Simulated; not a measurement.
# Nb2S2Ge, PBE: a self-consistent calculation at fixed positions

Program: an electronic-structure code (development build), plane waves with its own PAW datasets. The cell is a known structure type with other elements put in, then strained and with its atoms displaced. It was generated, and needn't be a real material.

## Input

Lengths are in Å, energies in eV and positions fractional. Keys for the starting density, mixing and convergence are left out.

```yaml
crystal:
  lattice:
    - [3.348469, -0.062125, -0.055498]
    - [-1.728036, 3.109715, 0.045767]
    - [-0.145104, 0.054396, 8.720134]
  atoms:
    - { symbol: Nb, position: [0.327462, 0.636105, 0.137137] }
    - { symbol: Nb, position: [0.682004, 0.32008, 0.863702] }
    - { symbol: S, position: [0.350878, 0.676618, 0.67155] }
    - { symbol: S, position: [0.624338, 0.324694, 0.340935] }
    - { symbol: Ge, position: [0.003305, 0.003616, 0.98508] }
kpoints:
  mp_grid: { grid: [6, 6, 2], shift: [0.5, 0.0, 0.0] }
magnetization:
  spin_polarized: false
scf:
  occupations: { method: fermi_dirac }
  lower_state_search: "off"
hamiltonian:
  pseudopotentials: { kind: paw }
  xc: pbe
basis:
  ecutwfc: 420
```

## Result

- Free energy: -15203.1709 eV per cell, -3040.6342 eV per atom (its zero depends on the PAW datasets)
- Energy extrapolated to zero smearing: -15203.1423 eV per cell
- Valence electrons: 52
- k-points at the start of the run: 36
- Spin: not polarised

Electrons near each atom are the smooth valence density's integral over a sphere (radii in Å: Nb 1.40, S 1.32, Ge 1.40). The spheres may overlap, only waves up to 11 Å⁻¹ are summed, and the values aren't ionic charges.

| Atom | Electrons |
|---|---|
| Nb 1 | 11.59 |
| Nb 2 | 11.96 |
| S 3 | 5.23 |
| S 4 | 5.18 |
| Ge 5 | 14.63 |

Long-wave Fourier components of the smooth valence density, as its integral over the cell times exp(-iG·r), in electrons:

| h k l | d, Å | Re | Im |
|---|---|---|---|
| 0 0 1 | 8.716 | 23.2 | 1.42 |
| 0 0 2 | 4.358 | 4.80 | 2.51 |
| 0 1 0 | 3.077 | -0.12 | -1.31 |
| 1 -1 0 | 2.984 | 0.95 | 0.99 |
| 0 1 1 | 2.912 | 10.4 | 1.24 |
| 0 0 3 | 2.905 | 3.13 | 2.19 |
| 1 0 0 | 2.896 | 0.63 | -0.24 |
| 0 1 -1 | 2.891 | 1.53 | -2.78 |
| 1 -1 -1 | 2.854 | 1.64 | 1.80 |
| 1 -1 1 | 2.794 | 10.4 | 0.05 |
| 1 0 -1 | 2.768 | 12.5 | -1.33 |
| 1 0 1 | 2.729 | 1.72 | 1.22 |
| 0 1 2 | 2.527 | 22.0 | 2.45 |
| 1 -1 -2 | 2.503 | -1.90 | -0.54 |

This state isn't known to be the ground state.
